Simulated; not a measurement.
# La4Pb2Zn10, r2SCAN: a self-consistent calculation at fixed positions

Program: an electronic-structure code (development build), plane waves with its own PAW datasets. The cell is strained, with displaced atoms. It was generated, and needn't be a real material.

## Input

Lengths are in Å, energies in eV and positions fractional. Keys for the starting density, mixing and convergence are left out.

```yaml
crystal:
  lattice:
    - [4.565084, -0.018742, -0.029601]
    - [2.317181, -8.519816, -0.031644]
    - [0.059605, -0.018351, -9.355508]
  atoms:
    - { symbol: La, position: [0.821804, 0.426744, 0.744838] }
    - { symbol: La, position: [0.170822, 0.605776, 0.222144] }
    - { symbol: La, position: [0.993344, 0.020051, 0.977963] }
    - { symbol: La, position: [0.999378, 0.014305, 0.496691] }
    - { symbol: Pb, position: [0.468438, 0.089814, 0.763224] }
    - { symbol: Pb, position: [0.565571, 0.889124, 0.24211] }
    - { symbol: Zn, position: [0.199702, 0.643619, 0.874037] }
    - { symbol: Zn, position: [0.837612, 0.359837, 0.395999] }
    - { symbol: Zn, position: [0.858725, 0.356944, 0.144138] }
    - { symbol: Zn, position: [0.185332, 0.630524, 0.613406] }
    - { symbol: Zn, position: [0.324063, 0.30712, 0.974908] }
    - { symbol: Zn, position: [0.665125, 0.660369, 0.475848] }
    - { symbol: Zn, position: [0.618071, 0.695118, 0.023568] }
    - { symbol: Zn, position: [0.358141, 0.298463, 0.490479] }
    - { symbol: Zn, position: [0.622618, 0.774376, 0.763691] }
    - { symbol: Zn, position: [0.408362, 0.204108, 0.260935] }
kpoints:
  mp_grid: { grid: [4, 2, 2], shift: [0.0, 0.5, 0.5] }
magnetization:
  spin_polarized: false
scf:
  occupations: { method: fermi_dirac }
  lower_state_search: "off"
hamiltonian:
  pseudopotentials: { kind: paw }
  xc: r2scan
basis:
  ecutwfc: 500
```

## Result

- Free energy: -82163.0814 eV per cell, -5135.1926 eV per atom (its zero depends on the PAW datasets)
- Energy extrapolated to zero smearing: -82162.9894 eV per cell
- Valence electrons: 192
- k-points at the start of the run: 8
- Spin: not polarised

Electrons near each atom are the smooth valence density's integral over a sphere (radii in Å: La 1.40, Pb 1.40, Zn 1.40). The spheres may overlap, only waves up to 11 Å⁻¹ are summed, and the values aren't ionic charges.

| Atom | Electrons |
|---|---|
| La 1 | 8.20 |
| La 2 | 8.18 |
| La 3 | 8.19 |
| La 4 | 8.11 |
| Pb 5 | 12.32 |
| Pb 6 | 12.26 |
| Zn 7 | 11.36 |
| Zn 8 | 11.43 |
| Zn 9 | 11.30 |
| Zn 10 | 11.31 |
| Zn 11 | 11.23 |
| Zn 12 | 11.25 |
| Zn 13 | 11.37 |
| Zn 14 | 11.38 |
| Zn 15 | 11.28 |
| Zn 16 | 11.28 |

Long-wave Fourier components of the smooth valence density, as its integral over the cell times exp(-iG·r), in electrons:

| h k l | d, Å | Re | Im |
|---|---|---|---|
| 0 0 1 | 9.355 | 0.47 | -1.42 |
| 0 1 0 | 8.510 | -18.1 | -0.32 |
| 0 1 1 | 6.307 | -13.4 | 5.33 |
| 0 1 -1 | 6.283 | 21.5 | 4.67 |
| 0 0 2 | 4.677 | -0.14 | 7.72 |
| 1 1 0 | 4.418 | -26.8 | -4.18 |
| 1 0 0 | 4.400 | -20.7 | 0.31 |
| 0 2 0 | 4.255 | -28.6 | -8.75 |
| 0 1 2 | 4.106 | -7.75 | -0.31 |
| 0 1 -2 | 4.092 | -19.5 | -7.57 |
| 1 1 1 | 4.016 | -12.3 | 2.55 |
| 1 0 1 | 3.999 | 7.50 | -5.08 |
| 1 1 -1 | 3.974 | 8.17 | -3.49 |
| 1 0 -1 | 3.964 | -12.2 | -3.64 |

This state isn't known to be the ground state.
